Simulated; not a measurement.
# Au2SrSi2, PBE: a self-consistent calculation at fixed positions

Program: an electronic-structure code (development build), plane waves with its own PAW datasets. The cell is strained, with displaced atoms. It was generated, and needn't be a real material.

## Input

Lengths are in Å, energies in eV and positions fractional. Keys for the starting density, mixing and convergence are left out.

```yaml
crystal:
  lattice:
    - [-0.100274, 4.339798, 0.037236]
    - [4.547517, -0.100274, -0.023832]
    - [2.25127, 2.076561, -5.196967]
  atoms:
    - { symbol: Au, position: [0.795183, 0.292349, 0.482445] }
    - { symbol: Au, position: [0.298056, 0.753586, 0.53238] }
    - { symbol: Sr, position: [0.023165, 0.015102, 0.945069] }
    - { symbol: Si, position: [0.347801, 0.361883, 0.262601] }
    - { symbol: Si, position: [0.641061, 0.641155, 0.698105] }
kpoints:
  mp_grid: { grid: [5, 4, 4], shift: [0.5, 0.0, 0.0] }
magnetization:
  spin_polarized: false
scf:
  occupations: { method: fermi_dirac }
  lower_state_search: "off"
hamiltonian:
  pseudopotentials: { kind: paw }
  xc: pbe
basis:
  ecutwfc: 420
```

## Result

- Free energy: -31114.9447 eV per cell, -6222.9889 eV per atom (its zero depends on the PAW datasets)
- Energy extrapolated to zero smearing: -31114.9148 eV per cell
- Valence electrons: 56
- k-points at the start of the run: 42
- Spin: not polarised

Electrons near each atom are the smooth valence density's integral over a sphere (radii in Å: Au 1.40, Sr 1.40, Si 1.40). The spheres may overlap, only waves up to 11 Å⁻¹ are summed, and the values aren't ionic charges.

| Atom | Electrons |
|---|---|
| Au 1 | 18.14 |
| Au 2 | 18.25 |
| Sr 3 | 8.08 |
| Si 4 | 3.43 |
| Si 5 | 4.14 |

Long-wave Fourier components of the smooth valence density, as its integral over the cell times exp(-iG·r), in electrons:

| h k l | d, Å | Re | Im |
|---|---|---|---|
| 0 0 1 | 5.203 | -25.6 | 3.86 |
| 0 1 1 | 4.179 | 2.53 | 1.50 |
| 0 1 0 | 4.149 | 0.12 | -0.06 |
| 1 0 0 | 4.026 | 3.47 | -0.90 |
| 1 0 1 | 3.979 | 7.93 | -0.75 |
| 1 -1 0 | 3.210 | -16.8 | 3.55 |
| 1 1 1 | 3.069 | -14.2 | 12.0 |
| 0 1 2 | 2.771 | 8.86 | 1.68 |
| 1 -1 -1 | 2.756 | 24.9 | -3.83 |
| 0 1 -1 | 2.744 | 11.0 | -2.50 |
| 1 0 -1 | 2.731 | 1.88 | -1.26 |
| 1 -1 1 | 2.709 | 23.5 | -2.88 |
| 1 0 2 | 2.687 | -1.64 | 5.00 |
| 1 1 0 | 2.649 | 22.1 | -9.76 |

This state isn't known to be the ground state.
